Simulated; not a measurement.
# Cs2YCl6Na, r2SCAN: a self-consistent calculation at fixed positions

Program: an electronic-structure code (development build), plane waves with its own PAW datasets. The cell is strained, with displaced atoms. It was generated, and needn't be a real material.

## Input

Lengths are in Å, energies in eV and positions fractional. Keys for the starting density, mixing and convergence are left out.

```yaml
crystal:
  lattice:
    - [-0.005804, 5.403223, 5.403147]
    - [5.409878, -0.005033, 5.402375]
    - [5.400729, 5.393302, 0.004116]
  atoms:
    - { symbol: Cs, position: [0.231343, 0.233629, 0.280661] }
    - { symbol: Cs, position: [0.741998, 0.758517, 0.742889] }
    - { symbol: "Y", position: [0.038674, 0.958934, 0.021599] }
    - { symbol: Cl, position: [0.742998, 0.238304, 0.225084] }
    - { symbol: Cl, position: [0.236456, 0.766492, 0.247095] }
    - { symbol: Cl, position: [0.252423, 0.736441, 0.764312] }
    - { symbol: Cl, position: [0.765917, 0.202489, 0.771882] }
    - { symbol: Cl, position: [0.278962, 0.256972, 0.713515] }
    - { symbol: Cl, position: [0.742014, 0.754153, 0.24662] }
    - { symbol: Na, position: [0.513246, 0.520784, 0.483446] }
kpoints:
  mp_grid: { grid: [3, 3, 3], shift: [0.5, 0.5, 0.5] }
magnetization:
  spin_polarized: false
scf:
  occupations: { method: fermi_dirac }
  lower_state_search: "off"
hamiltonian:
  pseudopotentials: { kind: paw }
  xc: r2scan
basis:
  ecutwfc: 500
```

## Result

- Free energy: -23245.0291 eV per cell, -2324.5029 eV per atom (its zero depends on the PAW datasets)
- Energy extrapolated to zero smearing: -23245.0291 eV per cell
- Valence electrons: 80
- k-points at the start of the run: 14
- Spin: not polarised

Electrons near each atom are the smooth valence density's integral over a sphere (radii in Å: Cs 1.40, Y 1.40, Cl 1.28, Na 1.40). The spheres may overlap, only waves up to 11 Å⁻¹ are summed, and the values aren't ionic charges.

| Atom | Electrons |
|---|---|
| Cs 1 | 6.67 |
| Cs 2 | 6.67 |
| Y 3 | 8.87 |
| Cl 4 | 6.24 |
| Cl 5 | 6.36 |
| Cl 6 | 6.26 |
| Cl 7 | 6.23 |
| Cl 8 | 6.22 |
| Cl 9 | 6.26 |
| Na 10 | 8.31 |

Long-wave Fourier components of the smooth valence density, as the integral over the cell of the density times exp(-iG·r), in electrons:

| h k l | d, Å | Re | Im |
|---|---|---|---|
| 1 0 0 | 6.245 | 0.17 | -1.13 |
| 0 1 0 | 6.244 | 3.68 | 3.31 |
| 1 1 1 | 6.237 | 1.82 | 0.16 |
| 0 0 1 | 6.230 | 0.18 | -1.90 |
| 0 1 1 | 5.408 | 15.3 | 1.58 |
| 1 0 1 | 5.401 | 14.9 | -0.96 |
| 1 1 0 | 5.401 | 15.2 | 0.45 |
| 1 -1 0 | 3.827 | 12.8 | -1.02 |
| 1 2 1 | 3.823 | 12.8 | -0.92 |
| 2 1 1 | 3.821 | 12.4 | -1.24 |
| 1 0 -1 | 3.820 | 13.2 | 1.73 |
| 0 1 -1 | 3.817 | 12.8 | 2.22 |
| 1 1 2 | 3.816 | 13.2 | -1.84 |
| 0 2 1 | 3.263 | 0.52 | 3.44 |

This state isn't known to be the ground state.
